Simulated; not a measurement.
# Al5Sn2Mn2Ni4, revPBE: a self-consistent calculation at fixed positions

Program: an electronic-structure code (development build), plane waves with its own PAW datasets. The cell is a stack of two films. It was generated, and needn't be a real material.

## Input

Lengths are in Å, energies in eV and positions fractional. Keys for the starting density, mixing and convergence are left out.

```yaml
crystal:
  lattice:
    - [3.373886, -0.010073, -0.045809]
    - [1.67822, 3.046841, -0.054551]
    - [-0.23305, -0.185907, 18.136212]
  atoms:
    - { symbol: Al, position: [0.62888, 0.955643, 0.036851] }
    - { symbol: Al, position: [0.91457, 0.377885, 0.133149] }
    - { symbol: Al, position: [0.356606, 0.695041, 0.203742] }
    - { symbol: Al, position: [0.700004, 0.931782, 0.292364] }
    - { symbol: Al, position: [0.988155, 0.344213, 0.382735] }
    - { symbol: Sn, position: [0.876764, 0.600194, 0.541511] }
    - { symbol: Sn, position: [0.264334, 0.846778, 0.807461] }
    - { symbol: Mn, position: [0.5305, 0.251009, 0.67486] }
    - { symbol: Mn, position: [0.888744, 0.600655, 0.943659] }
    - { symbol: Ni, position: [0.559498, 0.219648, 0.467921] }
    - { symbol: Ni, position: [0.868373, 0.601255, 0.734448] }
    - { symbol: Ni, position: [0.200584, 0.879692, 0.598511] }
    - { symbol: Ni, position: [0.513637, 0.221476, 0.887699] }
kpoints:
  mp_grid: { grid: [6, 6, 1], shift: [0.5, 0.5, 0.5] }
magnetization:
  spin_polarized: false
scf:
  occupations: { method: cold, width: 0.0112 }
  lower_state_search: "off"
hamiltonian:
  pseudopotentials: { kind: paw }
  xc: revpbe
basis:
  ecutwfc: 420
```

## Result

- Free energy: -45923.1080 eV per cell, -3532.5468 eV per atom (its zero depends on the PAW datasets)
- Energy extrapolated to zero smearing: -45923.1079 eV per cell
- Valence electrons: 145
- k-points at the start of the run: 18
- Spin: not polarised

Electrons near each atom are the smooth valence density's integral over a sphere (radii in Å: Al 1.40, Sn 1.40, Mn 1.40, Ni 1.38). The spheres may overlap, only waves up to 11 Å⁻¹ are summed, and the values aren't ionic charges.

| Atom | Electrons |
|---|---|
| Al 1 | 2.52 |
| Al 2 | 2.49 |
| Al 3 | 2.60 |
| Al 4 | 2.32 |
| Al 5 | 2.30 |
| Sn 6 | 13.20 |
| Sn 7 | 12.80 |
| Mn 8 | 14.84 |
| Mn 9 | 14.99 |
| Ni 10 | 18.05 |
| Ni 11 | 18.42 |
| Ni 12 | 18.63 |
| Ni 13 | 18.34 |

Long-wave Fourier components of the smooth valence density, as its integral over the cell times exp(-iG·r), in electrons:

| h k l | d, Å | Re | Im |
|---|---|---|---|
| 0 0 1 | 18.128 | -18.8 | 60.6 |
| 0 0 2 | 9.064 | 9.34 | 2.76 |
| 0 0 3 | 6.043 | -10.9 | 16.0 |
| 0 0 4 | 4.532 | 2.22 | 16.7 |
| 0 0 5 | 3.626 | -16.6 | 5.90 |
| 0 1 0 | 3.051 | -6.44 | -1.75 |
| 0 0 6 | 3.021 | -15.0 | 4.36 |
| 0 1 -1 | 3.019 | 0.45 | 7.45 |
| 0 1 1 | 2.999 | -15.0 | -1.15 |
| 1 0 0 | 2.960 | -9.89 | 10.2 |
| 1 1 0 | 2.944 | -10.9 | 20.3 |
| 1 0 -1 | 2.927 | 3.42 | 3.27 |
| 1 1 -1 | 2.922 | -8.85 | 2.44 |
| 1 0 1 | 2.915 | 3.74 | 2.76 |

This state isn't known to be the ground state.
